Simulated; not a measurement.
# WBr, PBE with spin-orbit coupling: a self-consistent calculation at fixed positions

Program: an electronic-structure code (development build), plane waves with its own PAW datasets. The cell is a known structure type with other elements put in, at an estimated volume. It was generated, and needn't be a real material.

## Input

Lengths are in Å, energies in eV and positions fractional. Keys for the starting density, mixing and convergence are left out.

```yaml
crystal:
  lattice:
    - [-2.83946282, 3.02010499, 0.0]
    - [2.83946282, 0.0, 3.22332682]
    - [2.83946282, 3.02010499, 0.0]
  atoms:
    - { symbol: W, position: [0.0, 0.0, 0.0], spin: 1, spin_axis: [-0.68498, 0.72856, 0.0] }
    - { symbol: Br, position: [0.5, 0.0, 0.5] }
kpoints:
  mp_grid: { grid: [5, 6, 5], shift: [0.0, 0.0, 0.0] }
magnetization:
  noncollinear: true
  spin_orbit: true
scf:
  occupations: { method: fermi_dirac, width: 0.1447 }
hamiltonian:
  pseudopotentials: { kind: paw_fr }
  xc: pbe
basis:
  ecutwfc: 420
```

## Result

- Free energy: -13188.0835 eV per cell, -6594.0417 eV per atom (its zero depends on the PAW datasets)
- Energy extrapolated to zero smearing: -13188.0140 eV per cell
- Valence electrons: 21
- k-points at the start of the run: 76
- Spin: spinor wavefunctions
- Total spin moment of the cell: about (0.0, 0.0, -4.2) μB

Electrons near each atom are the smooth valence density's integral over a sphere (radii in Å: W 1.40, Br 1.40). The spheres may overlap, only waves up to 11 Å⁻¹ are summed, and the values aren't ionic charges. The spin moments are the program's own, under a smooth weight round each atom that overlaps its neighbours', so an atom can show some of a neighbour's spin and they needn't add up to the total.

| Atom | Electrons | Spin moment (x, y, z), μB |
|---|---|---|
| W 1 | 11.98 | 0.00, 0.00, -2.37 |
| Br 2 | 6.05 | 0.00, 0.00, -0.13 |

Long-wave Fourier components of the smooth valence density, as its integral over the cell times exp(-iG·r), in electrons:

| h k l | d, Å | Re | Im |
|---|---|---|---|
| 0 0 1 | 3.482 | 4.95 | 0.00 |
| 1 0 0 | 3.482 | 4.95 | 0.00 |
| 1 -1 0 | 3.482 | 4.95 | 0.00 |
| 0 1 1 | 3.482 | 4.95 | 0.00 |
| 0 1 0 | 3.223 | 11.0 | 0.00 |
| 1 0 1 | 3.020 | 10.2 | 0.00 |
| 1 -1 -1 | 2.840 | 9.40 | 0.00 |
| 1 -1 1 | 2.204 | 6.01 | 0.00 |
| 1 1 1 | 2.204 | 6.01 | 0.00 |
| 1 0 -1 | 2.131 | 5.58 | 0.00 |
| 1 -2 -1 | 2.131 | 5.58 | 0.00 |
| 0 1 2 | 2.069 | 5.23 | 0.00 |
| 2 -1 0 | 2.069 | 5.23 | 0.00 |
| 0 1 -1 | 1.907 | 3.09 | 0.00 |

This state isn't known to be the ground state.
